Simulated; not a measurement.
# BeO, PBEsol: a self-consistent calculation at fixed positions

Program: an electronic-structure code (development build), plane waves with its own PAW datasets. The cell matches entry 1011325 of the Crystallography Open Database, at 0.968 times its volume per atom.

## Input

Lengths are in Å, energies in eV and positions fractional. Keys for the starting density, mixing and convergence are left out.

```yaml
crystal:
  lattice:
    - [0.0, 1.87777449, 1.87777449]
    - [1.87777449, 0.0, 1.87777449]
    - [1.87777449, 1.87777449, 0.0]
  atoms:
    - { symbol: Be, position: [0.0, 0.0, 0.0] }
    - { symbol: O, position: [0.5, 0.5, 0.5] }
kpoints:
  mp_grid: { grid: [8, 8, 8], shift: [0.0, 0.0, 0.0] }
magnetization:
  spin_polarized: false
scf:
  occupations: { method: fermi_dirac, width: 0.0172 }
  lower_state_search: "off"
hamiltonian:
  pseudopotentials: { kind: paw }
  xc: pbesol
basis:
  ecutwfc: 420
```

## Result

- Free energy: -653.2895 eV per cell, -326.6448 eV per atom (its zero depends on the PAW datasets)
- Energy extrapolated to zero smearing: -653.2895 eV per cell
- Valence electrons: 8
- k-points at the start of the run: 29
- Spin: not polarised

Electrons near each atom are the smooth valence density's integral over a sphere (radii in Å: Be 1.31, O 0.95). The spheres may overlap, only waves up to 11 Å⁻¹ are summed, and the values aren't ionic charges.

| Atom | Electrons |
|---|---|
| Be 1 | 2.94 |
| O 2 | 5.81 |

Long-wave Fourier components of the smooth valence density, as the integral over the cell of the density times exp(-iG·r), in electrons:

| h k l | d, Å | Re | Im |
|---|---|---|---|
| 0 0 1 | 2.168 | -3.27 | 0.00 |
| 0 1 0 | 2.168 | -3.27 | 0.00 |
| 1 0 0 | 2.168 | -3.27 | 0.00 |
| 1 1 1 | 2.168 | -3.27 | 0.00 |
| 0 1 1 | 1.878 | 2.77 | 0.00 |
| 1 0 1 | 1.878 | 2.77 | 0.00 |
| 1 1 0 | 1.878 | 2.77 | 0.00 |
| 0 1 -1 | 1.328 | 1.25 | 0.00 |
| 1 0 -1 | 1.328 | 1.25 | 0.00 |
| 1 1 2 | 1.328 | 1.25 | 0.00 |
| 1 2 1 | 1.328 | 1.25 | 0.00 |
| 1 -1 0 | 1.328 | 1.25 | 0.00 |
| 2 1 1 | 1.328 | 1.25 | 0.00 |
| 0 1 2 | 1.132 | -0.82 | 0.00 |

This state isn't known to be the ground state.
